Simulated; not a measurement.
# Ta4Co4Ga4, revPBE: a self-consistent calculation at fixed positions

Program: an electronic-structure code (development build), plane waves with its own PAW datasets. The cell is a known structure type with other elements put in, then strained and with its atoms displaced. It was generated, and needn't be a real material.

## Input

Lengths are in Å, energies in eV and positions fractional. Keys for the starting density, mixing and convergence are left out.

```yaml
crystal:
  lattice:
    - [6.125813, -0.005746, -0.04511]
    - [-0.003418, 3.605446, -0.003199]
    - [-0.051541, -0.006145, 6.986581]
  atoms:
    - { symbol: Ta, position: [0.027423, 0.295903, 0.670656] }
    - { symbol: Ta, position: [0.473573, 0.748408, 0.169468] }
    - { symbol: Ta, position: [0.510289, 0.222289, 0.847676] }
    - { symbol: Ta, position: [0.964468, 0.751536, 0.305988] }
    - { symbol: Co, position: [0.16626, 0.282709, 0.069005] }
    - { symbol: Co, position: [0.352133, 0.782957, 0.576042] }
    - { symbol: Co, position: [0.662986, 0.272793, 0.460513] }
    - { symbol: Co, position: [0.863153, 0.759138, 0.949487] }
    - { symbol: Ga, position: [0.306166, 0.242011, 0.405481] }
    - { symbol: Ga, position: [0.215156, 0.710771, 0.852905] }
    - { symbol: Ga, position: [0.777677, 0.289429, 0.107836] }
    - { symbol: Ga, position: [0.703147, 0.817096, 0.620736] }
kpoints:
  mp_grid: { grid: [3, 5, 3], shift: [0.5, 0.0, 0.0] }
magnetization:
  spin_polarized: false
scf:
  occupations: { method: fermi_dirac }
  lower_state_search: "off"
hamiltonian:
  pseudopotentials: { kind: paw }
  xc: revpbe
basis:
  ecutwfc: 420
```

## Result

- Free energy: -75428.3869 eV per cell, -6285.6989 eV per atom (its zero depends on the PAW datasets)
- Energy extrapolated to zero smearing: -75428.2212 eV per cell
- Valence electrons: 172
- k-points at the start of the run: 23
- Spin: not polarised

Electrons near each atom are the smooth valence density's integral over a sphere (radii in Å: Ta 1.40, Co 1.39, Ga 1.40). The spheres may overlap, only waves up to 11 Å⁻¹ are summed, and the values aren't ionic charges.

| Atom | Electrons |
|---|---|
| Ta 1 | 11.46 |
| Ta 2 | 11.36 |
| Ta 3 | 11.52 |
| Ta 4 | 11.30 |
| Co 5 | 17.32 |
| Co 6 | 17.74 |
| Co 7 | 17.56 |
| Co 8 | 17.48 |
| Ga 9 | 13.24 |
| Ga 10 | 13.54 |
| Ga 11 | 13.39 |
| Ga 12 | 13.39 |

Long-wave Fourier components of the smooth valence density, as its integral over the cell times exp(-iG·r), in electrons:

| h k l | d, Å | Re | Im |
|---|---|---|---|
| 0 0 1 | 6.986 | 0.63 | 3.98 |
| 1 0 0 | 6.125 | -2.60 | -1.08 |
| 1 0 -1 | 4.640 | 18.4 | 1.53 |
| 1 0 1 | 4.572 | 25.5 | -1.86 |
| 0 1 0 | 3.605 | -2.37 | -0.32 |
| 0 0 2 | 3.493 | 26.4 | -8.59 |
| 0 1 -1 | 3.206 | 11.2 | -2.16 |
| 0 1 1 | 3.202 | -25.4 | 6.49 |
| 1 -1 0 | 3.110 | -6.81 | 0.27 |
| 1 1 0 | 3.105 | -6.56 | 5.26 |
| 2 0 0 | 3.063 | -24.1 | 4.53 |
| 1 0 -2 | 3.054 | -7.15 | 4.76 |
| 1 0 2 | 3.015 | -0.42 | 7.14 |
| 1 -1 -1 | 2.847 | 17.4 | 7.71 |

This state isn't known to be the ground state.
